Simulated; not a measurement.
# KHoS2, r2SCAN +U: a self-consistent calculation at fixed positions

Program: an electronic-structure code (development build), plane waves with its own PAW datasets. The cell is a known structure type with other elements put in, then strained and with its atoms displaced. It was generated, and needn't be a real material.

## Input

Lengths are in Å, energies in eV and positions fractional. Keys for the starting density, mixing and convergence are left out.

```yaml
crystal:
  lattice:
    - [2.017528, 3.517873, -0.040435]
    - [-2.015973, 3.516975, -0.008493]
    - [-2.074789, 1.120465, 7.604153]
  atoms:
    - { symbol: K, position: [0.000242, 0.001222, 0.002675] }
    - { symbol: Ho, position: [0.496568, 0.991958, 0.499472], spin: 4.0 }
    - { symbol: S, position: [0.255543, 0.525651, 0.709285] }
    - { symbol: S, position: [0.738054, 0.483689, 0.298083] }
kpoints:
  mp_grid: { grid: [5, 5, 3], shift: [0.5, 0.0, 0.5] }
magnetization:
  spin_polarized: true
scf:
  occupations: { method: cold, width: 0.0104 }
hamiltonian:
  pseudopotentials: { kind: paw }
  xc: r2scan
  hubbard:
    projectors: all-electron-ortho-atomic
    sites: [{ species: Ho, l: f, u_eff: 5.7 }]
    double_counting: amf
basis:
  ecutwfc: 500
```

## Result

- Free energy: -14700.0561 eV per cell, -3675.0140 eV per atom (its zero depends on the PAW datasets)
- Energy extrapolated to zero smearing: -14700.0561 eV per cell
- Valence electrons: 42
- k-points at the start of the run: 38
- Spin: collinear
- Total spin moment of the cell: about 2.0 μB

Electrons near each atom are the smooth valence density's integral over a sphere (radii in Å: K 1.40, Ho 1.40, S 1.32). The spheres may overlap, only waves up to 11 Å⁻¹ are summed, and the values aren't ionic charges. The spin moments are the program's own, from other spheres that don't overlap.

| Atom | Electrons | Spin moment, μB |
|---|---|---|
| K 1 | 7.84 | 0.00 |
| Ho 2 | 18.61 | 2.01 |
| S 3 | 5.37 | -0.01 |
| S 4 | 5.39 | -0.01 |

Eigenvalues of the Hubbard occupation matrices (spin up; spin down):

- Ho 2 4f: 0.01 1.00 1.00 1.00 1.00 1.00 1.00; 0.00 0.01 0.01 1.00 1.00 1.00 1.00

Long-wave Fourier components of the smooth valence density, as the integral over the cell of the density times exp(-iG·r), in electrons:

| h k l | d, Å | Re | Im |
|---|---|---|---|
| 0 0 1 | 7.595 | -14.1 | -0.11 |
| 0 0 2 | 3.797 | 14.9 | 0.19 |
| 1 1 0 | 3.483 | -7.58 | -1.12 |
| 0 1 1 | 3.461 | -7.85 | -0.98 |
| 1 0 0 | 3.448 | -9.22 | -0.33 |
| 1 0 -1 | 3.364 | 13.8 | 0.08 |
| 1 1 1 | 3.348 | 13.4 | 1.15 |
| 0 1 0 | 3.338 | 13.4 | 0.88 |
| 1 1 -1 | 3.011 | 23.3 | 1.02 |
| 0 1 2 | 2.990 | 23.2 | 0.17 |
| 1 0 1 | 2.955 | 23.3 | 0.22 |
| 1 0 -2 | 2.803 | -5.28 | 0.14 |
| 0 1 -1 | 2.766 | -6.07 | -0.57 |
| 1 1 2 | 2.766 | -6.22 | -1.30 |

This state isn't known to be the ground state. An open f shell has many self-consistent states, and a run often ends in a higher one.
